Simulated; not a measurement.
# Co2Ge2La2, HSE06: a self-consistent calculation at fixed positions

Program: an electronic-structure code (development build), plane waves with its own PAW datasets. The cell is a known structure type with other elements put in, at an estimated volume. It was generated, and needn't be a real material.

## Input

Lengths are in Å, energies in eV and positions fractional. Keys for the starting density, mixing and convergence are left out.

```yaml
crystal:
  lattice:
    - [4.194805, 0.0, 0.0]
    - [0.0, 4.194805, 0.0]
    - [0.0, 0.0, 6.905836]
  atoms:
    - { symbol: Co, position: [0.0, 0.0, 0.0] }
    - { symbol: Co, position: [0.5, 0.5, 0.0] }
    - { symbol: Ge, position: [0.0, 0.5, 0.83] }
    - { symbol: Ge, position: [0.5, 0.0, 0.17] }
    - { symbol: La, position: [0.0, 0.5, 0.33] }
    - { symbol: La, position: [0.5, 0.0, 0.67] }
kpoints:
  mp_grid: { grid: [3, 3, 2], shift: [0, 0, 0] }
magnetization:
  spin_polarized: false
scf:
  occupations: { method: fermi_dirac }
hamiltonian:
  pseudopotentials: { kind: paw }
  xc: hse06
basis:
  ecutwfc: 420
```

## Result

The hybrid ran on the mesh above. Its free energy and density were then corrected to a 4×4×3 mesh, by adding the change that a PBE run showed between the two meshes.

- Free energy: -31351.4590 eV per cell, -5225.2432 eV per atom (its zero depends on the PAW datasets)
- Valence electrons: 84
- k-points at the start of the run: 6
- Spin: not polarised

Electrons near each atom are the smooth valence density's integral over a sphere (radii in Å: Co 1.39, Ge 1.40, La 1.40). The spheres may overlap, only waves up to 11 Å⁻¹ are summed, and the values aren't ionic charges.

| Atom | Electrons |
|---|---|
| Co 1 | 16.93 |
| Co 2 | 16.93 |
| Ge 3 | 13.28 |
| Ge 4 | 13.28 |
| La 5 | 8.26 |
| La 6 | 8.26 |

Long-wave Fourier components of the smooth valence density, as its integral over the cell times exp(-iG·r), in electrons:

| h k l | d, Å | Re | Im |
|---|---|---|---|
| 0 0 1 | 6.906 | 35.9 | 0.00 |
| 0 1 1 | 3.585 | 0.00 | -9.55 |
| 0 1 -1 | 3.585 | 0.00 | 9.55 |
| 1 0 1 | 3.585 | 0.00 | 9.55 |
| 1 0 -1 | 3.585 | 0.00 | -9.55 |
| 0 0 2 | 3.453 | 10.1 | 0.00 |
| 1 1 0 | 2.966 | -1.71 | 0.00 |
| 1 -1 0 | 2.966 | -1.71 | 0.00 |
| 1 1 1 | 2.725 | 18.5 | 0.00 |
| 1 1 -1 | 2.725 | 18.5 | 0.00 |
| 1 -1 1 | 2.725 | 18.5 | 0.00 |
| 1 -1 -1 | 2.725 | 18.5 | 0.00 |
| 0 1 2 | 2.666 | 0.00 | -20.4 |
| 0 1 -2 | 2.666 | 0.00 | 20.4 |

This state isn't known to be the ground state.
